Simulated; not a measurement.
# O4CaGeLi2, r2SCAN: a self-consistent calculation at fixed positions

Program: an electronic-structure code (development build), plane waves with its own PAW datasets. The cell matches entry 1529969 of the Crystallography Open Database, at 0.983 times its volume per atom.

## Input

Lengths are in Å, energies in eV and positions fractional. Keys for the starting density, mixing and convergence are left out.

```yaml
crystal:
  lattice:
    - [-2.555749, 2.555749, 3.278577]
    - [2.555749, -2.555749, 3.278577]
    - [2.555749, 2.555749, -3.278577]
  atoms:
    - { symbol: O, position: [0.348, 0.348, 0.398] }
    - { symbol: O, position: [0.652, 0.05, 0.0] }
    - { symbol: O, position: [0.95, 0.95, 0.602] }
    - { symbol: O, position: [0.05, 0.652, 0.0] }
    - { symbol: Ca, position: [0.5, 0.5, 0.0] }
    - { symbol: Ge, position: [0.0, 0.0, 0.0] }
    - { symbol: Li, position: [0.75, 0.25, 0.5] }
    - { symbol: Li, position: [0.25, 0.75, 0.5] }
kpoints:
  mp_grid: { grid: [5, 5, 5], shift: [0.5, 0.5, 0.5] }
magnetization:
  spin_polarized: false
scf:
  occupations: { method: fermi_dirac }
  lower_state_search: "off"
hamiltonian:
  pseudopotentials: { kind: paw }
  xc: r2scan
basis:
  ecutwfc: 500
```

## Result

- Free energy: -8818.3455 eV per cell, -1102.2932 eV per atom (its zero depends on the PAW datasets)
- Energy extrapolated to zero smearing: -8818.3455 eV per cell
- Valence electrons: 54
- k-points at the start of the run: 18
- Spin: not polarised

Electrons near each atom are the smooth valence density's integral over a sphere (radii in Å: O 0.95, Ca 1.40, Ge 1.40, Li 1.40). The spheres may overlap, only waves up to 11 Å⁻¹ are summed, and the values aren't ionic charges.

| Atom | Electrons |
|---|---|
| O 1 | 5.82 |
| O 2 | 5.82 |
| O 3 | 5.82 |
| O 4 | 5.82 |
| Ca 5 | 8.52 |
| Ge 6 | 15.32 |
| Li 7 | 3.80 |
| Li 8 | 3.80 |

Long-wave Fourier components of the smooth valence density, as its integral over the cell times exp(-iG·r), in electrons:

| h k l | d, Å | Re | Im |
|---|---|---|---|
| 0 1 0 | 4.031 | 7.90 | 0.00 |
| 0 1 -1 | 4.031 | 7.90 | 0.00 |
| 1 0 0 | 4.031 | 7.90 | 0.00 |
| 1 0 -1 | 4.031 | 7.90 | 0.00 |
| 0 0 1 | 3.614 | 14.7 | 0.00 |
| 1 -1 0 | 3.614 | 14.7 | 0.00 |
| 1 1 -1 | 3.279 | 6.21 | 0.00 |
| 1 -1 1 | 2.556 | 3.96 | 0.00 |
| 1 -1 -1 | 2.556 | 3.96 | 0.00 |
| 0 2 -1 | 2.428 | 16.0 | -13.4 |
| 1 1 0 | 2.428 | 16.0 | 13.4 |
| 1 1 -2 | 2.428 | 16.0 | 13.4 |
| 2 0 -1 | 2.428 | 16.0 | -13.4 |
| 0 1 1 | 2.159 | 1.73 | 6.23 |

This state isn't known to be the ground state.
